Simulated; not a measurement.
# F5NaTl2Rh, PBEsol: a self-consistent calculation at fixed positions

Program: an electronic-structure code (development build), plane waves with its own PAW datasets. The cell is a crystal's, with a point defect. It was generated, and needn't be a real material.

## Input

Lengths are in Å, energies in eV and positions fractional. Keys for the starting density, mixing and convergence are left out.

```yaml
crystal:
  lattice:
    - [-0.032775, 4.307248, 4.347672]
    - [4.305654, -0.022762, 4.337659]
    - [4.291638, 4.283218, -0.008746]
  atoms:
    - { symbol: F, position: [0.220992, 0.781758, 0.260646] }
    - { symbol: F, position: [0.181386, 0.774295, 0.764297] }
    - { symbol: F, position: [0.735408, 0.232585, 0.777658] }
    - { symbol: F, position: [0.210132, 0.245866, 0.77157] }
    - { symbol: F, position: [0.722128, 0.793699, 0.268559] }
    - { symbol: Na, position: [0.519018, 0.499527, 0.498919] }
    - { symbol: Tl, position: [0.317121, 0.218402, 0.215361] }
    - { symbol: Tl, position: [0.734091, 0.768064, 0.722058] }
    - { symbol: Rh, position: [0.997475, 0.0073, 0.977682] }
kpoints:
  mp_grid: { grid: [4, 4, 4], shift: [0.0, 0.0, 0.0] }
magnetization:
  spin_polarized: false
scf:
  occupations: { method: fermi_dirac, width: 0.0747 }
  lower_state_search: "off"
hamiltonian:
  pseudopotentials: { kind: paw }
  xc: pbesol
basis:
  ecutwfc: 420
```

## Result

- Free energy: -34408.2319 eV per cell, -3823.1369 eV per atom (its zero depends on the PAW datasets)
- Energy extrapolated to zero smearing: -34408.1926 eV per cell
- Valence electrons: 87
- k-points at the start of the run: 36
- Spin: not polarised

Electrons near each atom are the smooth valence density's integral over a sphere (radii in Å: F 0.96, Na 1.40, Tl 1.40, Rh 1.40). The spheres may overlap, only waves up to 11 Å⁻¹ are summed, and the values aren't ionic charges.

| Atom | Electrons |
|---|---|
| F 1 | 6.62 |
| F 2 | 6.69 |
| F 3 | 6.68 |
| F 4 | 6.67 |
| F 5 | 6.66 |
| Na 6 | 8.41 |
| Tl 7 | 11.11 |
| Tl 8 | 11.09 |
| Rh 9 | 16.32 |

Long-wave Fourier components of the smooth valence density, as its integral over the cell times exp(-iG·r), in electrons:

| h k l | d, Å | Re | Im |
|---|---|---|---|
| 1 0 0 | 5.017 | 5.02 | -3.83 |
| 0 1 0 | 5.002 | 14.2 | 5.62 |
| 0 0 1 | 4.980 | 7.89 | 8.30 |
| 1 1 1 | 4.967 | 8.23 | 8.84 |
| 1 1 0 | 4.347 | 8.60 | 2.69 |
| 0 1 1 | 4.315 | 21.3 | -6.66 |
| 1 0 1 | 4.306 | 8.46 | 3.56 |
| 1 0 -1 | 3.069 | 25.6 | -10.5 |
| 1 -1 0 | 3.065 | 25.1 | -4.02 |
| 2 1 1 | 3.060 | 13.3 | -1.10 |
| 0 1 -1 | 3.059 | 14.9 | -5.35 |
| 1 2 1 | 3.056 | 26.3 | 2.22 |
| 1 1 2 | 3.032 | 24.8 | 4.94 |
| 2 1 0 | 2.623 | 7.92 | -4.44 |

This state isn't known to be the ground state.
